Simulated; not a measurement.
# Ni2C2O6, a composed functional: a self-consistent calculation at fixed positions

Program: an electronic-structure code (development build), plane waves with its own PAW datasets. The cell is a known structure type with other elements put in, then strained and with its atoms displaced. It was generated, and needn't be a real material.

## Input

Lengths are in Å, energies in eV and positions fractional. Keys for the starting density, mixing and convergence are left out.

```yaml
crystal:
  lattice:
    - [4.610707, 0.004147, -0.003567]
    - [-2.301762, 3.97282, -0.009763]
    - [-0.00621, -2.66419, 4.945299]
  atoms:
    - { symbol: Ni, position: [0.004961, 0.999453, 0.98931] }
    - { symbol: Ni, position: [0.505772, 0.013716, 0.502965] }
    - { symbol: C, position: [0.261201, 0.521743, 0.737323] }
    - { symbol: C, position: [0.747242, 0.500639, 0.263634] }
    - { symbol: O, position: [0.516969, 0.484442, 0.73762] }
    - { symbol: O, position: [0.25242, 0.784655, 0.753027] }
    - { symbol: O, position: [0.965628, 0.199386, 0.727578] }
    - { symbol: O, position: [0.480103, 0.508663, 0.255592] }
    - { symbol: O, position: [0.733701, 0.225081, 0.232582] }
    - { symbol: O, position: [0.033466, 0.775679, 0.245467] }
kpoints:
  mp_grid: { grid: [5, 5, 4], shift: [0.5, 0.0, 0.0] }
magnetization:
  spin_polarized: false
scf:
  occupations: { method: fermi_dirac }
  lower_state_search: "off"
hamiltonian:
  pseudopotentials: { kind: paw }
  xc: { exchange: { rpw86: 0.9, slater: 0.1 }, correlation: vwn5 }
basis:
  ecutwfc: 420
```

## Result

- Free energy: -15751.6998 eV per cell, -1575.1700 eV per atom (its zero depends on the PAW datasets)
- Energy extrapolated to zero smearing: -15751.5508 eV per cell
- Valence electrons: 80
- k-points at the start of the run: 51
- Spin: not polarised

Electrons near each atom are the smooth valence density's integral over a sphere (radii in Å: Ni 1.38, C 1.06, O 0.95). The spheres may overlap, only waves up to 11 Å⁻¹ are summed, and the values aren't ionic charges.

| Atom | Electrons |
|---|---|
| Ni 1 | 17.46 |
| Ni 2 | 17.61 |
| C 3 | 6.02 |
| C 4 | 6.44 |
| O 5 | 6.01 |
| O 6 | 6.14 |
| O 7 | 5.85 |
| O 8 | 6.04 |
| O 9 | 6.17 |
| O 10 | 5.93 |

Long-wave Fourier components of the smooth valence density, as the integral over the cell of the density times exp(-iG·r), in electrons:

| h k l | d, Å | Re | Im |
|---|---|---|---|
| 0 0 1 | 4.938 | -1.03 | 1.28 |
| 1 0 0 | 3.850 | -0.92 | 0.01 |
| 1 -1 0 | 3.847 | 0.12 | -2.14 |
| 0 1 -1 | 3.845 | 0.55 | -0.69 |
| 1 0 -1 | 3.520 | 17.6 | -1.69 |
| 1 -1 1 | 3.512 | 16.4 | 0.73 |
| 0 1 0 | 3.494 | 18.6 | -0.96 |
| 0 1 -2 | 2.717 | 35.9 | -2.56 |
| 1 -1 -1 | 2.711 | 33.7 | -1.56 |
| 1 0 1 | 2.709 | 34.8 | 0.19 |
| 0 0 2 | 2.469 | -1.76 | -1.11 |
| 1 0 -2 | 2.384 | -0.05 | -1.01 |
| 1 -1 2 | 2.379 | 1.12 | 2.16 |
| 0 1 1 | 2.369 | 0.77 | 3.20 |

This state isn't known to be the ground state. Spin polarisation was switched off, and a magnetic state may lie much lower.
